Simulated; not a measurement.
# Eu2Lu2Cu2Te6, PBE: a self-consistent calculation at fixed positions

Program: an electronic-structure code (development build), plane waves with its own PAW datasets. The cell is strained, with displaced atoms. It was generated, and needn't be a real material.

## Input

Lengths are in Å, energies in eV and positions fractional. Keys for the starting density, mixing and convergence are left out.

```yaml
crystal:
  lattice:
    - [4.302138, 0.03109, 0.059775]
    - [2.099342, -7.158296, -0.113935]
    - [-0.154771, -0.22382, -11.485627]
  atoms:
    - { symbol: Eu, position: [0.818963, 0.483099, 0.745256] }
    - { symbol: Eu, position: [0.201138, 0.5004, 0.256464] }
    - { symbol: Lu, position: [0.965585, 0.979695, 0.990583] }
    - { symbol: Lu, position: [0.939051, 0.001289, 0.510081] }
    - { symbol: Cu, position: [0.467611, 0.044681, 0.745621] }
    - { symbol: Cu, position: [0.576033, 0.889979, 0.267468] }
    - { symbol: Te, position: [0.076083, 0.867874, 0.764237] }
    - { symbol: Te, position: [0.874757, 0.172642, 0.245433] }
    - { symbol: Te, position: [0.360823, 0.293065, 0.950445] }
    - { symbol: Te, position: [0.687996, 0.718038, 0.454425] }
    - { symbol: Te, position: [0.638632, 0.698012, 0.044232] }
    - { symbol: Te, position: [0.385978, 0.266103, 0.554366] }
kpoints:
  mp_grid: { grid: [4, 3, 2], shift: [0.5, 0.5, 0.0] }
magnetization:
  spin_polarized: false
scf:
  occupations: { method: fermi_dirac }
  lower_state_search: "off"
hamiltonian:
  pseudopotentials: { kind: paw }
  xc: pbe
basis:
  ecutwfc: 420
```

## Result

- Free energy: -102125.5292 eV per cell, -8510.4608 eV per atom (its zero depends on the PAW datasets)
- Energy extrapolated to zero smearing: -102124.5767 eV per cell
- Valence electrons: 218
- k-points at the start of the run: 12
- Spin: not polarised

Electrons near each atom are the smooth valence density's integral over a sphere (radii in Å: Eu 1.40, Lu 1.40, Cu 1.40, Te 1.40). The spheres may overlap, only waves up to 11 Å⁻¹ are summed, and the values aren't ionic charges.

| Atom | Electrons |
|---|---|
| Eu 1 | 14.68 |
| Eu 2 | 14.70 |
| Lu 3 | 22.82 |
| Lu 4 | 22.90 |
| Cu 5 | 18.55 |
| Cu 6 | 18.35 |
| Te 7 | 14.37 |
| Te 8 | 14.18 |
| Te 9 | 14.13 |
| Te 10 | 14.29 |
| Te 11 | 14.17 |
| Te 12 | 14.27 |

Long-wave Fourier components of the smooth valence density, as its integral over the cell times exp(-iG·r), in electrons:

| h k l | d, Å | Re | Im |
|---|---|---|---|
| 0 0 1 | 11.476 | -1.66 | 4.27 |
| 0 1 0 | 7.169 | 50.7 | 5.04 |
| 0 1 1 | 6.190 | 7.26 | 11.9 |
| 0 1 -1 | 5.976 | -15.2 | -7.06 |
| 0 0 2 | 5.738 | -1.15 | 4.19 |
| 0 1 2 | 4.568 | 7.83 | 3.13 |
| 0 1 -2 | 4.396 | 20.3 | -1.39 |
| 1 0 0 | 4.135 | 6.41 | 21.5 |
| 1 1 0 | 4.104 | -9.63 | 15.3 |
| 1 0 -1 | 3.937 | -10.2 | -9.26 |
| 1 1 -1 | 3.882 | 8.47 | -4.70 |
| 1 1 1 | 3.847 | 6.15 | -1.79 |
| 1 0 1 | 3.845 | 14.2 | -4.72 |
| 0 0 3 | 3.825 | 6.03 | 8.52 |

This state isn't known to be the ground state.
